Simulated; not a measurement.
# Sm2Sb2Ca, PBE: a self-consistent calculation at fixed positions

Program: an electronic-structure code (development build), plane waves with its own PAW datasets. The cell is a known structure type with other elements put in, at an estimated volume. It was generated, and needn't be a real material.

## Input

Lengths are in Å, energies in eV and positions fractional. Keys for the starting density, mixing and convergence are left out.

```yaml
crystal:
  lattice:
    - [5.035015, 0.0, 0.0]
    - [-2.517508, 4.360452, 0.0]
    - [0.0, 0.0, 8.388121]
  atoms:
    - { symbol: Sm, position: [0.3333, 0.6667, 0.6286] }
    - { symbol: Sm, position: [0.6667, 0.3333, 0.3714] }
    - { symbol: Sb, position: [0.3333, 0.6667, 0.2571] }
    - { symbol: Sb, position: [0.6667, 0.3333, 0.7429] }
    - { symbol: Ca, position: [0.0, 0.0, 0.0] }
kpoints:
  mp_grid: { grid: [4, 4, 2], shift: [0.0, 0.0, 0.0] }
magnetization:
  spin_polarized: false
scf:
  occupations: { method: fermi_dirac }
  lower_state_search: "off"
hamiltonian:
  pseudopotentials: { kind: paw }
  xc: pbe
basis:
  ecutwfc: 420
```

## Result

- Free energy: -31269.5500 eV per cell, -6253.9100 eV per atom (its zero depends on the PAW datasets)
- Energy extrapolated to zero smearing: -31268.7095 eV per cell
- Valence electrons: 72
- k-points at the start of the run: 14
- Spin: not polarised

Electrons near each atom are the smooth valence density's integral over a sphere (radii in Å: Sm 1.40, Sb 1.40, Ca 1.40). The spheres may overlap, only waves up to 11 Å⁻¹ are summed, and the values aren't ionic charges.

| Atom | Electrons |
|---|---|
| Sm 1 | 13.75 |
| Sm 2 | 13.75 |
| Sb 3 | 13.27 |
| Sb 4 | 13.27 |
| Ca 5 | 8.24 |

Long-wave Fourier components of the smooth valence density, as its integral over the cell times exp(-iG·r), in electrons:

| h k l | d, Å | Re | Im |
|---|---|---|---|
| 0 0 1 | 8.388 | -12.3 | 0.00 |
| 0 1 0 | 4.361 | -15.8 | 0.00 |
| 1 0 0 | 4.361 | -15.8 | 0.00 |
| 1 -1 0 | 4.361 | -15.9 | 0.00 |
| 0 0 2 | 4.194 | -16.5 | 0.00 |
| 0 1 1 | 3.869 | 19.7 | 0.00 |
| 0 1 -1 | 3.869 | 9.14 | 0.00 |
| 1 0 1 | 3.869 | 9.14 | 0.00 |
| 1 0 -1 | 3.869 | 19.7 | 0.00 |
| 1 -1 1 | 3.869 | 19.8 | 0.00 |
| 1 -1 -1 | 3.869 | 9.14 | 0.00 |
| 0 1 2 | 3.023 | 28.6 | 0.00 |
| 0 1 -2 | 3.023 | 1.10 | 0.00 |
| 1 0 2 | 3.023 | 1.10 | 0.00 |

This state isn't known to be the ground state.
